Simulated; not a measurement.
# Se4Y4, PBEsol with spin-orbit coupling: a self-consistent calculation at fixed positions

Program: an electronic-structure code (development build), plane waves with its own PAW datasets. The cell is strained, with displaced atoms. It was generated, and needn't be a real material.

## Input

Lengths are in Å, energies in eV and positions fractional. Keys for the starting density, mixing and convergence are left out.

```yaml
crystal:
  lattice:
    - [-2.853814, 5.784518, 3.029593]
    - [2.762031, -2.800231, 5.783348]
    - [2.821976, 2.873107, 0.006465]
  atoms:
    - { symbol: Se, position: [0.003219, 0.996326, 0.998303] }
    - { symbol: Se, position: [0.011715, 0.520502, 0.494458] }
    - { symbol: Se, position: [0.517607, 0.734186, 0.752172] }
    - { symbol: Se, position: [0.513462, 0.279617, 0.264073] }
    - { symbol: "Y", position: [0.22074, 0.363814, 0.849734] }
    - { symbol: "Y", position: [0.248065, 0.885691, 0.409401] }
    - { symbol: "Y", position: [0.740374, 0.129217, 0.615931] }
    - { symbol: "Y", position: [0.731976, 0.641909, 0.093553] }
kpoints:
  mp_grid: { grid: [3, 3, 5], shift: [0.0, 0.0, 0.0] }
magnetization:
  noncollinear: true
  spin_orbit: true
scf:
  occupations: { method: fermi_dirac }
hamiltonian:
  pseudopotentials: { kind: paw_fr }
  xc: pbesol
basis:
  ecutwfc: 420
```

## Result

- Free energy: -36894.4243 eV per cell, -4611.8030 eV per atom (its zero depends on the PAW datasets)
- Energy extrapolated to zero smearing: -36894.3539 eV per cell
- Valence electrons: 108
- k-points at the start of the run: 23
- Spin: spinor wavefunctions, with every site's spin moment under 0.01 μB

Electrons near each atom are the smooth valence density's integral over a sphere (radii in Å: Se 1.40, Y 1.40). The spheres may overlap, only waves up to 11 Å⁻¹ are summed, and the values aren't ionic charges.

| Atom | Electrons |
|---|---|
| Se 1 | 15.24 |
| Se 2 | 15.22 |
| Se 3 | 15.28 |
| Se 4 | 15.22 |
| Y 5 | 8.97 |
| Y 6 | 8.94 |
| Y 7 | 8.89 |
| Y 8 | 9.08 |

Long-wave Fourier components of the smooth valence density, as its integral over the cell times exp(-iG·r), in electrons:

| h k l | d, Å | Re | Im |
|---|---|---|---|
| 0 1 0 | 6.929 | -2.61 | 2.01 |
| 1 0 0 | 6.737 | 0.30 | 1.58 |
| 1 -1 0 | 5.195 | 4.77 | -0.56 |
| 1 1 0 | 4.533 | 2.02 | 0.54 |
| 1 0 1 | 3.876 | 1.94 | 3.80 |
| 0 0 1 | 3.841 | -2.07 | 2.33 |
| 0 2 0 | 3.465 | -1.03 | -0.50 |
| 1 -1 1 | 3.448 | 2.81 | 3.47 |
| 0 1 1 | 3.408 | -0.64 | 1.89 |
| 2 0 0 | 3.369 | 23.1 | -11.2 |
| 1 1 1 | 3.321 | 23.0 | -8.75 |
| 0 1 -1 | 3.312 | 23.2 | 0.33 |
| 1 -2 0 | 3.266 | 22.2 | -2.52 |
| 2 -1 0 | 3.205 | -4.08 | 1.62 |

This state isn't known to be the ground state.
